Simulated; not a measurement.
# Te4Bi2GeBr, r2SCAN: a self-consistent calculation at fixed positions

Program: an electronic-structure code (development build), plane waves with its own PAW datasets. The cell is a crystal's, with a point defect. It was generated, and needn't be a real material.

## Input

Lengths are in Å, energies in eV and positions fractional. Keys for the starting density, mixing and convergence are left out.

```yaml
crystal:
  lattice:
    - [4.592098, 0.056331, -0.071992]
    - [-2.247264, 3.719213, 0.025563]
    - [-2.499577, 1.184181, 13.199897]
  atoms:
    - { symbol: Te, position: [0.276798, 0.722785, 0.857212] }
    - { symbol: Te, position: [0.771052, 0.306344, 0.14766] }
    - { symbol: Bi, position: [0.38226, 0.573649, 0.275376] }
    - { symbol: Bi, position: [0.564478, 0.44611, 0.72506] }
    - { symbol: Ge, position: [0.078466, 0.11343, 0.99467] }
    - { symbol: Te, position: [0.147262, 0.911467, 0.404211] }
    - { symbol: Te, position: [0.773506, 0.12752, 0.571457] }
    - { symbol: Br, position: [0.515916, 0.526051, 0.517647] }
kpoints:
  mp_grid: { grid: [5, 5, 2], shift: [0.5, 0.5, 0.0] }
magnetization:
  spin_polarized: false
scf:
  occupations: { method: fermi_dirac }
  lower_state_search: "off"
hamiltonian:
  pseudopotentials: { kind: paw }
  xc: r2scan
basis:
  ecutwfc: 500
```

## Result

- Free energy: -59892.3034 eV per cell, -7486.5379 eV per atom (its zero depends on the PAW datasets)
- Energy extrapolated to zero smearing: -59892.2479 eV per cell
- Valence electrons: 115
- k-points at the start of the run: 26
- Spin: not polarised

Electrons near each atom are the smooth valence density's integral over a sphere (radii in Å: Te 1.40, Bi 1.40, Ge 1.40, Br 1.40). The spheres may overlap, only waves up to 11 Å⁻¹ are summed, and the values aren't ionic charges.

| Atom | Electrons |
|---|---|
| Te 1 | 14.09 |
| Te 2 | 14.13 |
| Bi 3 | 12.83 |
| Bi 4 | 12.78 |
| Ge 5 | 12.44 |
| Te 6 | 14.21 |
| Te 7 | 14.28 |
| Br 8 | 6.54 |

Long-wave Fourier components of the smooth valence density, as its integral over the cell times exp(-iG·r), in electrons:

| h k l | d, Å | Re | Im |
|---|---|---|---|
| 0 0 1 | 13.162 | -5.26 | -1.16 |
| 0 0 2 | 6.581 | 0.66 | 1.98 |
| 0 0 3 | 4.387 | -5.24 | 3.52 |
| 1 0 0 | 3.926 | -2.80 | -5.30 |
| 1 0 -1 | 3.904 | 11.2 | -0.13 |
| 1 -1 -1 | 3.861 | -3.29 | 2.37 |
| 1 -1 0 | 3.780 | -2.17 | 4.06 |
| 0 1 0 | 3.732 | -1.92 | -6.75 |
| 0 1 1 | 3.677 | -6.00 | -5.79 |
| 1 0 1 | 3.636 | 6.09 | -15.0 |
| 1 -1 -2 | 3.634 | -0.61 | -3.46 |
| 1 0 -2 | 3.583 | -16.9 | -2.89 |
| 0 1 -1 | 3.509 | -0.93 | -3.77 |
| 1 -1 1 | 3.442 | -2.24 | 4.75 |

This state isn't known to be the ground state.
